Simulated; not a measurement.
# Sb4Ce2, PBE: a self-consistent calculation at fixed positions

Program: an electronic-structure code (development build), plane waves with its own PAW datasets. The cell is a known structure type with other elements put in, at an estimated volume. It was generated, and needn't be a real material.

## Input

Lengths are in Å, energies in eV and positions fractional. Keys for the starting density, mixing and convergence are left out.

```yaml
crystal:
  lattice:
    - [1.68832727, 2.92414483, -7.9189279]
    - [1.68832727, -2.92414483, 0.0]
    - [1.68832727, 2.92414483, 7.9189279]
  atoms:
    - { symbol: Sb, position: [0.08, 0.0, 0.42], spin: 0.0 }
    - { symbol: Sb, position: [0.58, 0.0, 0.92], spin: 0.0 }
    - { symbol: Sb, position: [0.17, 0.5, 0.83], spin: 0.0 }
    - { symbol: Sb, position: [0.67, 0.5, 0.33], spin: 0.0 }
    - { symbol: Ce, position: [0.0, 0.0, 0.0], spin: 1.0 }
    - { symbol: Ce, position: [0.5, 0.0, 0.5], spin: -1.0 }
kpoints:
  mp_grid: { grid: [4, 6, 4], shift: [0.0, 0.0, 0.0] }
magnetization:
  spin_polarized: true
scf:
  occupations: { method: fermi_dirac }
hamiltonian:
  pseudopotentials: { kind: paw }
  xc: pbe
basis:
  ecutwfc: 420
```

## Result

- Free energy: -39089.9552 eV per cell, -6514.9925 eV per atom (its zero depends on the PAW datasets)
- Energy extrapolated to zero smearing: -39089.7953 eV per cell
- Valence electrons: 84
- k-points at the start of the run: 34
- Spin: collinear, with every site's spin moment under 0.01 μB

Electrons near each atom are the smooth valence density's integral over a sphere (radii in Å: Sb 1.40, Ce 1.40). The spheres may overlap, only waves up to 11 Å⁻¹ are summed, and the values aren't ionic charges.

| Atom | Electrons |
|---|---|
| Sb 1 | 13.07 |
| Sb 2 | 13.07 |
| Sb 3 | 13.07 |
| Sb 4 | 13.07 |
| Ce 5 | 9.51 |
| Ce 6 | 9.51 |

Long-wave Fourier components of the smooth valence density, as its integral over the cell times exp(-iG·r), in electrons:

| h k l | d, Å | Re | Im |
|---|---|---|---|
| 1 0 -1 | 7.919 | -8.72 | 0.00 |
| 2 0 -2 | 3.959 | -4.94 | 0.00 |
| 0 1 0 | 2.924 | 8.69 | 0.00 |
| 1 0 1 | 2.924 | 8.69 | 0.00 |
| 1 -1 1 | 2.924 | -26.0 | 0.00 |
| 0 0 2 | 2.743 | 7.62 | 27.7 |
| 1 1 -1 | 2.743 | 7.61 | 27.7 |
| 1 -1 -1 | 2.743 | 7.61 | 27.7 |
| 2 0 0 | 2.743 | 7.62 | -27.7 |
| 0 1 -2 | 2.743 | 25.1 | 0.00 |
| 2 -1 0 | 2.743 | 25.1 | 0.00 |
| 3 0 -3 | 2.640 | 38.3 | -0.01 |
| 1 0 -3 | 2.352 | 5.29 | 25.3 |
| 2 -1 -2 | 2.352 | 5.28 | -25.3 |

This state isn't known to be the ground state. An open f shell has many self-consistent states, and a run often ends in a higher one.
